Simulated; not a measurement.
# F6Rb2Co, a composed functional: a self-consistent calculation at fixed positions

Program: an electronic-structure code (development build), plane waves with its own PAW datasets. The cell matches entry 1532030 of the Crystallography Open Database, at 0.979 times its volume per atom.

## Input

Lengths are in Å, energies in eV and positions fractional. Keys for the starting density, mixing and convergence are left out.

```yaml
crystal:
  lattice:
    - [0.0, 4.20044096, 4.20044096]
    - [4.20044096, 0.0, 4.20044096]
    - [4.20044096, 4.20044096, 0.0]
  atoms:
    - { symbol: F, position: [0.805, 0.195, 0.195] }
    - { symbol: F, position: [0.195, 0.805, 0.195] }
    - { symbol: F, position: [0.195, 0.805, 0.805] }
    - { symbol: F, position: [0.805, 0.195, 0.805] }
    - { symbol: F, position: [0.195, 0.195, 0.805] }
    - { symbol: F, position: [0.805, 0.805, 0.195] }
    - { symbol: Rb, position: [0.25, 0.25, 0.25] }
    - { symbol: Rb, position: [0.75, 0.75, 0.75] }
    - { symbol: Co, position: [0.0, 0.0, 0.0] }
kpoints:
  mp_grid: { grid: [4, 4, 4], shift: [0.0, 0.0, 0.0] }
magnetization:
  spin_polarized: false
scf:
  occupations: { method: gaussian, width: 0.0714 }
  lower_state_search: "off"
hamiltonian:
  pseudopotentials: { kind: paw }
  xc: { exchange: rpw86, correlation: pbe }
basis:
  ecutwfc: 420
```

## Result

- Free energy: -16653.1034 eV per cell, -1850.3448 eV per atom (its zero depends on the PAW datasets)
- Energy extrapolated to zero smearing: -16653.0711 eV per cell
- Valence electrons: 77
- k-points at the start of the run: 8
- Spin: not polarised

Electrons near each atom are the smooth valence density's integral over a sphere (radii in Å: F 0.96, Rb 1.40, Co 1.39). The spheres may overlap, only waves up to 11 Å⁻¹ are summed, and the values aren't ionic charges.

| Atom | Electrons |
|---|---|
| F 1 | 6.83 |
| F 2 | 6.83 |
| F 3 | 6.83 |
| F 4 | 6.83 |
| F 5 | 6.83 |
| F 6 | 6.83 |
| Rb 7 | 7.46 |
| Rb 8 | 7.46 |
| Co 9 | 22.40 |

Long-wave Fourier components of the smooth valence density, as its integral over the cell times exp(-iG·r), in electrons:

| h k l | d, Å | Re | Im |
|---|---|---|---|
| 0 0 1 | 4.850 | 27.6 | 0.00 |
| 0 1 0 | 4.850 | 27.6 | 0.00 |
| 1 0 0 | 4.850 | 27.6 | 0.00 |
| 1 1 1 | 4.850 | 27.6 | 0.00 |
| 0 1 1 | 4.200 | 17.7 | 0.00 |
| 1 0 1 | 4.200 | 17.7 | 0.00 |
| 1 1 0 | 4.200 | 17.7 | 0.00 |
| 1 2 1 | 2.970 | 14.5 | 0.00 |
| 2 1 1 | 2.970 | 14.5 | 0.00 |
| 0 1 -1 | 2.970 | 14.5 | 0.00 |
| 1 0 -1 | 2.970 | 14.5 | 0.00 |
| 1 1 2 | 2.970 | 14.5 | 0.00 |
| 1 -1 0 | 2.970 | 14.5 | 0.00 |
| 1 1 -1 | 2.533 | 9.37 | 0.00 |

This state isn't known to be the ground state.
